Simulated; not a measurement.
# V8Mg2, r2SCAN: a self-consistent calculation at fixed positions

Program: an electronic-structure code (development build), plane waves with its own PAW datasets. The cell is a known structure type with other elements put in, at an estimated volume. It was generated, and needn't be a real material.

## Input

Lengths are in Å, energies in eV and positions fractional. Keys for the starting density, mixing and convergence are left out.

```yaml
crystal:
  lattice:
    - [-3.6067533, 3.6067533, 3.31514941]
    - [3.6067533, -3.6067533, 3.31514941]
    - [3.6067533, 3.6067533, -3.31514941]
  atoms:
    - { symbol: V, position: [0.2351, 0.9308, 0.3043] }
    - { symbol: V, position: [0.6808, 0.8765, 0.1957] }
    - { symbol: V, position: [0.6265, 0.9308, 0.6957] }
    - { symbol: V, position: [0.6808, 0.4851, 0.8043] }
    - { symbol: V, position: [0.5149, 0.3192, 0.1957] }
    - { symbol: V, position: [0.0692, 0.7649, 0.6957] }
    - { symbol: V, position: [0.1235, 0.3192, 0.8043] }
    - { symbol: V, position: [0.0692, 0.3735, 0.3043] }
    - { symbol: Mg, position: [0.0, 0.0, 0.0] }
    - { symbol: Mg, position: [0.75, 0.25, 0.5] }
kpoints:
  mp_grid: { grid: [4, 4, 4], shift: [0.0, 0.0, 0.0] }
magnetization:
  spin_polarized: false
scf:
  occupations: { method: gaussian, width: 0.0237 }
  lower_state_search: "off"
hamiltonian:
  pseudopotentials: { kind: paw }
  xc: r2scan
basis:
  ecutwfc: 500
```

## Result

- Free energy: -27172.7875 eV per cell, -2717.2787 eV per atom (its zero depends on the PAW datasets)
- Energy extrapolated to zero smearing: -27172.7833 eV per cell
- Valence electrons: 124
- k-points at the start of the run: 13
- Spin: not polarised

Electrons near each atom are the smooth valence density's integral over a sphere (radii in Å: V 1.40, Mg 1.40). The spheres may overlap, only waves up to 11 Å⁻¹ are summed, and the values aren't ionic charges.

| Atom | Electrons |
|---|---|
| V 1 | 11.99 |
| V 2 | 11.99 |
| V 3 | 11.99 |
| V 4 | 11.99 |
| V 5 | 11.99 |
| V 6 | 11.99 |
| V 7 | 11.99 |
| V 8 | 11.99 |
| Mg 9 | 10.34 |
| Mg 10 | 10.34 |

Long-wave Fourier components of the smooth valence density, as its integral over the cell times exp(-iG·r), in electrons:

| h k l | d, Å | Re | Im |
|---|---|---|---|
| 0 1 0 | 4.881 | 9.57 | -9.57 |
| 0 1 -1 | 4.881 | 9.57 | 9.57 |
| 1 0 0 | 4.881 | 9.57 | 9.57 |
| 1 0 -1 | 4.881 | 9.57 | -9.57 |
| 1 -1 1 | 3.607 | 24.0 | 0.00 |
| 1 -1 -1 | 3.607 | 24.0 | 0.00 |
| 1 0 1 | 2.901 | -6.32 | 6.32 |
| 0 1 1 | 2.901 | -6.32 | -6.32 |
| 0 1 -2 | 2.901 | -6.32 | 6.32 |
| 1 0 -2 | 2.901 | -6.32 | -6.32 |
| 1 -2 0 | 2.901 | -6.32 | 6.32 |
| 1 -2 1 | 2.901 | -6.32 | -6.32 |
| 2 -1 0 | 2.901 | -6.32 | 6.32 |
| 2 -1 -1 | 2.901 | -6.32 | -6.32 |

This state isn't known to be the ground state.
